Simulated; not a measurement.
# Sb4As2S4, a composed functional: a self-consistent calculation at fixed positions

Program: an electronic-structure code (development build), plane waves with its own PAW datasets. The cell matches entry 9001702 of the Crystallography Open Database, at 0.990 times its volume per atom.

## Input

Lengths are in Å, energies in eV and positions fractional. Keys for the starting density, mixing and convergence are left out.

```yaml
crystal:
  lattice:
    - [0.0, 3.945404, 0.0]
    - [5.356541, -1.972702, 0.0]
    - [-0.046998, 1.972702, -11.257845]
  atoms:
    - { symbol: Sb, position: [0.9548, 0.7341, 0.8245] }
    - { symbol: Sb, position: [0.0452, 0.2659, 0.1755] }
    - { symbol: Sb, position: [0.8119, 0.2259, 0.6021] }
    - { symbol: Sb, position: [0.1881, 0.7741, 0.3979] }
    - { symbol: As, position: [0.3942, 0.7728, 0.9844] }
    - { symbol: As, position: [0.6058, 0.2272, 0.0156] }
    - { symbol: S, position: [0.2114, 0.1852, 0.7624] }
    - { symbol: S, position: [0.7886, 0.8148, 0.2376] }
    - { symbol: S, position: [0.5937, 0.779, 0.5916] }
    - { symbol: S, position: [0.4063, 0.221, 0.4084] }
kpoints:
  mp_grid: { grid: [5, 4, 2], shift: [0.5, 0.0, 0.5] }
magnetization:
  spin_polarized: false
scf:
  occupations: { method: fermi_dirac }
  lower_state_search: "off"
hamiltonian:
  pseudopotentials: { kind: paw }
  xc: { exchange: r2scan, correlation: pbesol }
basis:
  ecutwfc: 500
```

## Result

- Free energy: -39410.2775 eV per cell, -3941.0278 eV per atom (its zero depends on the PAW datasets)
- Energy extrapolated to zero smearing: -39410.2769 eV per cell
- Valence electrons: 114
- k-points at the start of the run: 20
- Spin: not polarised

Electrons near each atom are the smooth valence density's integral over a sphere (radii in Å: Sb 1.40, As 1.40, S 1.32). The spheres may overlap, only waves up to 11 Å⁻¹ are summed, and the values aren't ionic charges.

| Atom | Electrons |
|---|---|
| Sb 1 | 13.00 |
| Sb 2 | 13.00 |
| Sb 3 | 12.91 |
| Sb 4 | 12.91 |
| As 5 | 14.04 |
| As 6 | 14.04 |
| S 7 | 5.34 |
| S 8 | 5.34 |
| S 9 | 5.36 |
| S 10 | 5.36 |

Long-wave Fourier components of the smooth valence density, as its integral over the cell times exp(-iG·r), in electrons:

| h k l | d, Å | Re | Im |
|---|---|---|---|
| 0 0 1 | 11.258 | 10.2 | 0.00 |
| 0 0 2 | 5.629 | 12.5 | 0.00 |
| 0 1 0 | 5.356 | 10.2 | 0.00 |
| 0 1 -1 | 4.845 | 4.84 | 0.00 |
| 0 1 1 | 4.829 | -7.63 | 0.00 |
| 0 1 -2 | 3.889 | 36.5 | 0.00 |
| 0 1 2 | 3.872 | -30.2 | 0.00 |
| 0 0 3 | 3.753 | 7.99 | 0.00 |
| 1 0 0 | 3.654 | 5.48 | 0.00 |
| 1 -1 1 | 3.654 | 5.48 | 0.00 |
| 1 0 1 | 3.652 | -20.4 | 0.00 |
| 1 -1 0 | 3.652 | -20.4 | 0.00 |
| 1 0 -1 | 3.322 | -0.03 | 0.00 |
| 1 -1 2 | 3.322 | -0.03 | 0.00 |

This state isn't known to be the ground state.
